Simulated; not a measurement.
# Se4Ce2Rb2, PBE +U: a self-consistent calculation at fixed positions

Program: an electronic-structure code (development build), plane waves with its own PAW datasets. The cell matches entry 4318770 of the Crystallography Open Database, at 0.962 times its volume per atom.

## Input

Lengths are in Å, energies in eV and positions fractional. Keys for the starting density, mixing and convergence are left out.

```yaml
crystal:
  lattice:
    - [2.16561301, 1.25031289, 7.78454779]
    - [-4.33122603, 2.50062579, 15.56909558]
    - [0.0, -2.50063566, 7.78454779]
  atoms:
    - { symbol: Se, position: [0.2345, 0.11725, 0.2345], spin: 0.0 }
    - { symbol: Se, position: [0.2345, 0.61725, 0.2345], spin: 0.0 }
    - { symbol: Se, position: [0.7655, 0.38275, 0.7655], spin: 0.0 }
    - { symbol: Se, position: [0.7655, 0.88275, 0.7655], spin: 0.0 }
    - { symbol: Ce, position: [0.5, 0.25, 0.5], spin: 1.0 }
    - { symbol: Ce, position: [0.5, 0.75, 0.5], spin: -1.0 }
    - { symbol: Rb, position: [0.0, 0.0, 0.0], spin: 0.0 }
    - { symbol: Rb, position: [0.0, 0.5, 0.0], spin: 0.0 }
kpoints:
  mp_grid: { grid: [5, 3, 5], shift: [0.0, 0.0, 0.0] }
magnetization:
  spin_polarized: true
scf:
  occupations: { method: methfessel_paxton, width: 0.0147 }
hamiltonian:
  pseudopotentials: { kind: paw }
  xc: pbe
  hubbard:
    projectors: all-electron-ortho-atomic
    sites: [{ species: Ce, l: f, u_eff: 3.37 }]
basis:
  ecutwfc: 420
```

## Result

- Free energy: -41574.8424 eV per cell, -5196.8553 eV per atom (its zero depends on the PAW datasets)
- Energy extrapolated to zero smearing: -41574.8424 eV per cell
- Valence electrons: 106
- k-points at the start of the run: 24
- Spin: collinear
- Total spin moment of the cell: about 0.0 μB

Electrons near each atom are the smooth valence density's integral over a sphere (radii in Å: Se 1.40, Ce 1.40, Rb 1.40). The spheres may overlap, only waves up to 11 Å⁻¹ are summed, and the values aren't ionic charges. The spin moments are the program's own, from other spheres that don't overlap.

| Atom | Electrons | Spin moment, μB |
|---|---|---|
| Se 1 | 15.13 | -0.01 |
| Se 2 | 15.13 | 0.01 |
| Se 3 | 15.13 | -0.01 |
| Se 4 | 15.13 | 0.01 |
| Ce 5 | 9.25 | 0.99 |
| Ce 6 | 9.25 | -0.99 |
| Rb 7 | 7.46 | 0.00 |
| Rb 8 | 7.46 | 0.00 |

Long-wave Fourier components of the smooth valence density, as its integral over the cell times exp(-iG·r), in electrons:

| h k l | d, Å | Re | Im |
|---|---|---|---|
| 1 2 1 | 7.785 | -22.1 | 0.00 |
| 2 4 2 | 3.892 | -18.4 | 0.00 |
| 0 2 0 | 3.704 | 3.13 | 0.00 |
| 0 0 1 | 3.704 | 3.13 | 0.00 |
| 1 0 0 | 3.704 | 3.13 | 0.00 |
| 1 0 1 | 3.571 | -25.8 | 0.00 |
| 0 2 1 | 3.571 | -25.8 | 0.00 |
| 1 2 0 | 3.571 | -25.8 | 0.00 |
| 1 4 1 | 3.156 | 60.7 | 0.00 |
| 1 2 2 | 3.156 | 60.7 | 0.00 |
| 2 2 1 | 3.156 | 60.7 | 0.00 |
| 2 2 2 | 2.925 | 19.4 | 0.00 |
| 1 4 2 | 2.925 | 19.4 | 0.00 |
| 2 4 1 | 2.925 | 19.4 | 0.00 |

This state isn't known to be the ground state. An open f shell has many self-consistent states, and a run often ends in a higher one.
